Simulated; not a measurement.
# PrSi2Os2, PBE: a self-consistent calculation at fixed positions

Program: an electronic-structure code (development build), plane waves with its own PAW datasets. The cell is strained, with displaced atoms. It was generated, and needn't be a real material.

## Input

Lengths are in Å, energies in eV and positions fractional. Keys for the starting density, mixing and convergence are left out.

```yaml
crystal:
  lattice:
    - [0.021029, 4.14318, -0.051549]
    - [4.214965, 0.021029, -0.003077]
    - [2.121651, 2.143334, -4.995378]
  atoms:
    - { symbol: Pr, position: [0.014194, 0.969342, 0.989867] }
    - { symbol: Si, position: [0.403041, 0.346906, 0.320577] }
    - { symbol: Si, position: [0.6324, 0.628331, 0.73699] }
    - { symbol: Os, position: [0.79513, 0.256513, 0.499823] }
    - { symbol: Os, position: [0.283287, 0.787417, 0.467511] }
kpoints:
  mp_grid: { grid: [5, 5, 4], shift: [0.0, 0.0, 0.0] }
magnetization:
  spin_polarized: true
scf:
  occupations: { method: fermi_dirac }
hamiltonian:
  pseudopotentials: { kind: paw }
  xc: pbe
basis:
  ecutwfc: 420
```

## Result

- Free energy: -30977.6085 eV per cell, -6195.5217 eV per atom (its zero depends on the PAW datasets)
- Energy extrapolated to zero smearing: -30977.5131 eV per cell
- Valence electrons: 53
- k-points at the start of the run: 51
- Spin: collinear
- Total spin moment of the cell: about 2.1 μB

Electrons near each atom are the smooth valence density's integral over a sphere (radii in Å: Pr 1.40, Si 1.40, Os 1.40). The spheres may overlap, only waves up to 11 Å⁻¹ are summed, and the values aren't ionic charges. The spin moments are the program's own, from other spheres that don't overlap.

| Atom | Electrons | Spin moment, μB |
|---|---|---|
| Pr 1 | 10.45 | 2.00 |
| Si 2 | 4.71 | 0.00 |
| Si 3 | 3.85 | 0.00 |
| Os 4 | 15.29 | -0.04 |
| Os 5 | 15.28 | -0.05 |

Long-wave Fourier components of the smooth valence density, as the integral over the cell of the density times exp(-iG·r), in electrons:

| h k l | d, Å | Re | Im |
|---|---|---|---|
| 0 0 1 | 4.967 | -17.6 | -1.84 |
| 0 1 1 | 3.882 | 5.28 | 2.19 |
| 0 1 0 | 3.878 | 7.27 | 0.97 |
| 1 0 1 | 3.857 | 2.89 | 0.75 |
| 1 0 0 | 3.790 | 5.45 | -0.56 |
| 1 1 1 | 2.969 | -9.89 | 5.55 |
| 1 -1 0 | 2.940 | -10.4 | -0.02 |
| 1 0 2 | 2.618 | 9.41 | -0.62 |
| 0 1 2 | 2.605 | 3.84 | 0.95 |
| 0 1 -1 | 2.602 | 2.66 | 1.63 |
| 1 1 2 | 2.570 | 18.5 | -1.48 |
| 1 0 -1 | 2.556 | 6.23 | -0.93 |
| 1 -1 1 | 2.548 | 18.3 | -0.81 |
| 1 1 0 | 2.528 | 17.8 | -5.10 |

This state isn't known to be the ground state. An open f shell has many self-consistent states, and a run often ends in a higher one.
